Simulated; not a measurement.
# NaWO3, r2SCAN +U: a self-consistent calculation at fixed positions

Program: an electronic-structure code (development build), plane waves with its own PAW datasets. The cell is strained, with displaced atoms. It was generated, and needn't be a real material.

## Input

Lengths are in Å, energies in eV and positions fractional. Keys for the starting density, mixing and convergence are left out.

```yaml
crystal:
  lattice:
    - [3.915408, -0.003414, -0.007469]
    - [-0.003414, 3.883432, -0.018591]
    - [-0.007469, -0.018591, 3.927713]
  atoms:
    - { symbol: Na, position: [0.009193, 0.98386, 0.97986] }
    - { symbol: W, position: [0.493091, 0.513481, 0.53006] }
    - { symbol: O, position: [0.528359, 0.483135, 0.993432] }
    - { symbol: O, position: [0.022612, 0.493278, 0.510647] }
    - { symbol: O, position: [0.506716, 0.994074, 0.537406] }
kpoints:
  mp_grid: { grid: [5, 5, 5], shift: [0.5, 0.5, 0.5] }
magnetization:
  spin_polarized: false
scf:
  occupations: { method: methfessel_paxton, width: 0.2171 }
  lower_state_search: "off"
hamiltonian:
  pseudopotentials: { kind: paw }
  xc: r2scan
  hubbard:
    projectors: all-electron-ortho-atomic
    sites: [{ species: W, l: d, u_eff: 3.81 }]
basis:
  ecutwfc: 500
```

## Result

- Free energy: -13590.3950 eV per cell, -2718.0790 eV per atom (its zero depends on the PAW datasets)
- Energy extrapolated to zero smearing: -13590.3972 eV per cell
- Valence electrons: 41
- k-points at the start of the run: 63
- Spin: not polarised

Electrons near each atom are the smooth valence density's integral over a sphere (radii in Å: Na 1.40, W 1.40, O 0.95). The spheres may overlap, only waves up to 11 Å⁻¹ are summed, and the values aren't ionic charges.

| Atom | Electrons |
|---|---|
| Na 1 | 8.22 |
| W 2 | 13.41 |
| O 3 | 5.84 |
| O 4 | 5.84 |
| O 5 | 5.85 |

Eigenvalues of the Hubbard occupation matrices (for one spin):

- W 2 5d: 0.34 0.35 0.40 0.42 0.45

Long-wave Fourier components of the smooth valence density, as its integral over the cell times exp(-iG·r), in electrons:

| h k l | d, Å | Re | Im |
|---|---|---|---|
| 0 0 1 | 3.928 | -6.68 | 4.42 |
| 1 0 0 | 3.915 | -6.89 | -0.42 |
| 0 1 0 | 3.883 | -6.84 | 0.94 |
| 1 0 -1 | 2.778 | 8.40 | 2.45 |
| 0 1 -1 | 2.775 | 8.76 | -0.45 |
| 1 0 1 | 2.768 | 8.54 | -0.19 |
| 1 -1 0 | 2.760 | 8.40 | -0.22 |
| 1 1 0 | 2.755 | 8.59 | 0.16 |
| 0 1 1 | 2.748 | 8.30 | -0.22 |
| 1 1 -1 | 2.265 | 11.4 | -0.95 |
| 1 -1 1 | 2.262 | 11.1 | -2.72 |
| 1 -1 -1 | 2.254 | 11.3 | -4.21 |
| 1 1 1 | 2.245 | 11.4 | 0.58 |
| 0 0 2 | 1.964 | 17.2 | -1.56 |

This state isn't known to be the ground state.
